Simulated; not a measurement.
# Pb2W2O8Ge, PBEsol: a self-consistent calculation at fixed positions

Program: an electronic-structure code (development build), plane waves with its own PAW datasets. The cell is a crystal's, with a point defect. It was generated, and needn't be a real material.

## Input

Lengths are in Å, energies in eV and positions fractional. Keys for the starting density, mixing and convergence are left out.

```yaml
crystal:
  lattice:
    - [-0.023293, 5.599122, 0.040791]
    - [5.780721, -0.023293, -0.07608]
    - [2.96261, 2.742934, -6.182899]
  atoms:
    - { symbol: Pb, position: [0.908151, 0.622852, 0.729587] }
    - { symbol: Pb, position: [0.127096, 0.408704, 0.212508] }
    - { symbol: W, position: [0.379297, 0.123308, 0.731124] }
    - { symbol: W, position: [0.613965, 0.905988, 0.224678] }
    - { symbol: O, position: [0.177192, 0.256645, 0.9258] }
    - { symbol: O, position: [0.770907, 0.931825, 0.405956] }
    - { symbol: O, position: [0.414913, 0.811101, 0.931771] }
    - { symbol: O, position: [0.273654, 0.628014, 0.453065] }
    - { symbol: O, position: [0.858426, 0.749011, 0.119773] }
    - { symbol: O, position: [0.227367, 0.090277, 0.533044] }
    - { symbol: O, position: [0.549551, 0.230518, 0.089096] }
    - { symbol: O, position: [0.723867, 0.358222, 0.568149] }
    - { symbol: Ge, position: [0.062522, 0.831429, 0.319374] }
kpoints:
  mp_grid: { grid: [4, 4, 3], shift: [0.0, 0.5, 0.0] }
magnetization:
  spin_polarized: false
scf:
  occupations: { method: methfessel_paxton, width: 0.0141 }
  lower_state_search: "off"
hamiltonian:
  pseudopotentials: { kind: paw }
  xc: pbesol
total_charge: -2
basis:
  ecutwfc: 420
```

## Result

- Free energy: -52736.1646 eV per cell, -4056.6280 eV per atom (its zero depends on the PAW datasets)
- Energy extrapolated to zero smearing: -52736.1646 eV per cell
- Valence electrons: 120
- k-points at the start of the run: 24
- Spin: not polarised

Electrons near each atom are the smooth valence density's integral over a sphere (radii in Å: Pb 1.40, W 1.40, O 0.95, Ge 1.40). The spheres may overlap, only waves up to 11 Å⁻¹ are summed, and the values aren't ionic charges.

| Atom | Electrons |
|---|---|
| Pb 1 | 12.08 |
| Pb 2 | 11.99 |
| W 3 | 12.95 |
| W 4 | 13.52 |
| O 5 | 5.63 |
| O 6 | 5.86 |
| O 7 | 5.67 |
| O 8 | 5.70 |
| O 9 | 5.78 |
| O 10 | 5.59 |
| O 11 | 5.70 |
| O 12 | 5.59 |
| Ge 13 | 14.08 |

Long-wave Fourier components of the smooth valence density, as its integral over the cell times exp(-iG·r), in electrons:

| h k l | d, Å | Re | Im |
|---|---|---|---|
| 0 0 1 | 6.163 | -5.25 | -14.3 |
| 0 1 1 | 5.287 | 12.9 | -12.0 |
| 0 1 0 | 5.180 | 10.4 | 9.25 |
| 1 0 0 | 5.125 | 7.56 | -8.63 |
| 1 0 1 | 5.070 | -4.10 | -8.88 |
| 1 -1 0 | 4.037 | -3.76 | -13.0 |
| 1 1 1 | 4.005 | 5.51 | -9.03 |
| 1 -1 -1 | 3.423 | -21.0 | 9.83 |
| 0 1 2 | 3.392 | -15.4 | -0.64 |
| 1 1 2 | 3.371 | 26.8 | 2.77 |
| 1 1 0 | 3.346 | -26.0 | 12.4 |
| 1 0 -1 | 3.336 | -10.4 | 7.77 |
| 1 -1 1 | 3.333 | 22.0 | 6.06 |
| 0 1 -1 | 3.307 | -15.4 | 2.17 |

This state isn't known to be the ground state.
